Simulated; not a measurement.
# Ce2KO2, r2SCAN: a self-consistent calculation at fixed positions

Program: an electronic-structure code (development build), plane waves with its own PAW datasets. The cell is a known structure type with other elements put in, then strained and with its atoms displaced. It was generated, and needn't be a real material.

## Input

Lengths are in Å, energies in eV and positions fractional. Keys for the starting density, mixing and convergence are left out.

```yaml
crystal:
  lattice:
    - [0.000989, 4.144214, -0.000421]
    - [4.14515, 0.000989, -3.9e-05]
    - [2.073136, 2.073318, -7.058804]
  atoms:
    - { symbol: Ce, position: [0.364417, 0.339995, 0.29436] }
    - { symbol: Ce, position: [0.662624, 0.663899, 0.721483] }
    - { symbol: K, position: [0.98951, 0.011263, 0.02101] }
    - { symbol: O, position: [0.264613, 0.712919, 0.511144] }
    - { symbol: O, position: [0.742805, 0.246661, 0.510283] }
kpoints:
  mp_grid: { grid: [5, 5, 3], shift: [0.0, 0.0, 0.0] }
magnetization:
  spin_polarized: false
scf:
  occupations: { method: fermi_dirac }
  lower_state_search: "off"
hamiltonian:
  pseudopotentials: { kind: paw }
  xc: r2scan
basis:
  ecutwfc: 500
```

## Result

- Free energy: -15861.2767 eV per cell, -3172.2553 eV per atom (its zero depends on the PAW datasets)
- Energy extrapolated to zero smearing: -15861.0386 eV per cell
- Valence electrons: 45
- k-points at the start of the run: 38
- Spin: not polarised

Electrons near each atom are the smooth valence density's integral over a sphere (radii in Å: Ce 1.40, K 1.40, O 0.95). The spheres may overlap, only waves up to 11 Å⁻¹ are summed, and the values aren't ionic charges.

| Atom | Electrons |
|---|---|
| Ce 1 | 9.23 |
| Ce 2 | 9.22 |
| K 3 | 7.97 |
| O 4 | 5.58 |
| O 5 | 5.59 |

Long-wave Fourier components of the smooth valence density, as its integral over the cell times exp(-iG·r), in electrons:

| h k l | d, Å | Re | Im |
|---|---|---|---|
| 0 0 1 | 7.059 | -8.16 | -0.03 |
| 0 1 1 | 3.977 | -2.37 | -0.56 |
| 0 1 0 | 3.977 | -2.02 | -0.47 |
| 1 0 1 | 3.977 | -1.75 | 0.68 |
| 1 0 0 | 3.976 | -2.50 | 1.07 |
| 0 0 2 | 3.529 | 5.47 | -1.86 |
| 0 1 2 | 3.111 | 12.1 | -2.57 |
| 0 1 -1 | 3.110 | 15.3 | 0.88 |
| 1 0 2 | 3.110 | 12.8 | -2.49 |
| 1 0 -1 | 3.110 | 14.6 | 0.71 |
| 1 1 1 | 2.931 | 4.34 | -2.26 |
| 1 -1 0 | 2.930 | 4.70 | 1.34 |
| 1 1 2 | 2.707 | 12.2 | -1.33 |
| 1 1 0 | 2.707 | 9.98 | 1.14 |

This state isn't known to be the ground state.
